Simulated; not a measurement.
# Au3K2, PBE: a self-consistent calculation at fixed positions

Program: an electronic-structure code (development build), plane waves with its own PAW datasets. The cell is a crystal's, with a point defect. It was generated, and needn't be a real material.

## Input

Lengths are in Å, energies in eV and positions fractional. Keys for the starting density, mixing and convergence are left out.

```yaml
crystal:
  lattice:
    - [-0.080686, 5.592319, 0.018719]
    - [4.815502, -0.070931, 0.057209]
    - [2.308709, 2.743809, -5.059046]
  atoms:
    - { symbol: Au, position: [0.973235, 0.998148, 0.988754] }
    - { symbol: K, position: [0.258363, 0.525991, 0.993168] }
    - { symbol: Au, position: [0.765589, 0.601257, 0.982582] }
    - { symbol: Au, position: [0.756304, 0.176779, 0.594778] }
    - { symbol: K, position: [0.287518, 0.846493, 0.366558] }
kpoints:
  mp_grid: { grid: [4, 4, 4], shift: [0.0, 0.0, 0.0] }
magnetization:
  spin_polarized: false
scf:
  occupations: { method: fermi_dirac }
  lower_state_search: "off"
hamiltonian:
  pseudopotentials: { kind: paw }
  xc: pbe
basis:
  ecutwfc: 420
```

## Result

- Free energy: -42521.3230 eV per cell, -8504.2646 eV per atom (its zero depends on the PAW datasets)
- Energy extrapolated to zero smearing: -42521.2859 eV per cell
- Valence electrons: 75
- k-points at the start of the run: 36
- Spin: not polarised

Electrons near each atom are the smooth valence density's integral over a sphere (radii in Å: Au 1.40, K 1.40). The spheres may overlap, only waves up to 11 Å⁻¹ are summed, and the values aren't ionic charges.

| Atom | Electrons |
|---|---|
| Au 1 | 18.11 |
| K 2 | 8.03 |
| Au 3 | 18.12 |
| Au 4 | 17.69 |
| K 5 | 7.84 |

Long-wave Fourier components of the smooth valence density, as its integral over the cell times exp(-iG·r), in electrons:

| h k l | d, Å | Re | Im |
|---|---|---|---|
| 0 0 1 | 5.096 | 20.9 | 6.91 |
| 1 0 0 | 4.916 | 15.8 | 20.6 |
| 1 0 1 | 4.887 | 1.82 | 5.41 |
| 0 1 0 | 4.392 | 6.92 | 2.01 |
| 0 1 1 | 4.313 | -0.94 | 18.0 |
| 1 -1 0 | 3.701 | 2.39 | 0.61 |
| 1 1 1 | 3.596 | -12.9 | 0.40 |
| 1 -1 1 | 3.014 | 25.0 | -7.48 |
| 1 -1 -1 | 2.976 | 32.1 | -5.76 |
| 1 1 0 | 2.969 | 18.6 | -0.68 |
| 1 0 -1 | 2.913 | 23.5 | -0.05 |
| 1 1 2 | 2.908 | 17.3 | -5.74 |
| 1 0 2 | 2.894 | 25.1 | 12.9 |
| 0 1 -1 | 2.807 | -16.1 | 12.7 |

This state isn't known to be the ground state.
